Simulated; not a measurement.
# Er4SSe3, PBE: a self-consistent calculation at fixed positions

Program: an electronic-structure code (development build), plane waves with its own PAW datasets. The cell is a crystal's, with a point defect. It was generated, and needn't be a real material.

## Input

Lengths are in Å, energies in eV and positions fractional. Keys for the starting density, mixing and convergence are left out.

```yaml
crystal:
  lattice:
    - [8.550348, 0.004271, -0.024313]
    - [0.002067, 4.136626, 0.006709]
    - [-0.017543, 0.010005, 6.152632]
  atoms:
    - { symbol: Er, position: [0.178465, 0.256267, 0.387597] }
    - { symbol: Er, position: [0.3199, 0.755769, 0.879469] }
    - { symbol: Er, position: [0.677198, 0.247294, 0.129301] }
    - { symbol: Er, position: [0.824686, 0.747621, 0.616003] }
    - { symbol: S, position: [0.539993, 0.239816, 0.614614] }
    - { symbol: Se, position: [0.966171, 0.771767, 0.12467] }
    - { symbol: Se, position: [0.037477, 0.242903, 0.884121] }
    - { symbol: Se, position: [0.460677, 0.741582, 0.369808] }
kpoints:
  mp_grid: { grid: [2, 4, 3], shift: [0.5, 0.0, 0.5] }
magnetization:
  spin_polarized: false
scf:
  occupations: { method: fermi_dirac }
  lower_state_search: "off"
hamiltonian:
  pseudopotentials: { kind: paw }
  xc: pbe
basis:
  ecutwfc: 420
```

## Result

- Free energy: -65661.7527 eV per cell, -8207.7191 eV per atom (its zero depends on the PAW datasets)
- Energy extrapolated to zero smearing: -65660.6320 eV per cell
- Valence electrons: 142
- k-points at the start of the run: 12
- Spin: not polarised

Electrons near each atom are the smooth valence density's integral over a sphere (radii in Å: Er 1.40, S 1.32, Se 1.40). The spheres may overlap, only waves up to 11 Å⁻¹ are summed, and the values aren't ionic charges.

| Atom | Electrons |
|---|---|
| Er 1 | 19.93 |
| Er 2 | 19.91 |
| Er 3 | 19.92 |
| Er 4 | 19.90 |
| S 5 | 5.24 |
| Se 6 | 15.07 |
| Se 7 | 15.07 |
| Se 8 | 15.00 |

Long-wave Fourier components of the smooth valence density, as its integral over the cell times exp(-iG·r), in electrons:

| h k l | d, Å | Re | Im |
|---|---|---|---|
| 1 0 0 | 8.550 | 9.97 | -3.04 |
| 0 0 1 | 6.152 | 5.56 | -8.29 |
| 1 0 -1 | 5.008 | 5.56 | -6.43 |
| 1 0 1 | 4.981 | 11.0 | 7.87 |
| 2 0 0 | 4.275 | -4.17 | 3.71 |
| 0 1 0 | 4.137 | 1.87 | 8.82 |
| 1 1 0 | 3.725 | 0.42 | -7.41 |
| 1 -1 0 | 3.722 | 3.16 | 8.45 |
| 2 0 -1 | 3.520 | 28.5 | 3.03 |
| 2 0 1 | 3.501 | -14.9 | -9.19 |
| 0 1 1 | 3.438 | -13.1 | -5.05 |
| 0 1 -1 | 3.428 | 19.2 | -5.56 |
| 1 -1 -1 | 3.192 | -28.2 | -6.15 |
| 1 1 1 | 3.187 | 41.8 | 0.80 |

This state isn't known to be the ground state.
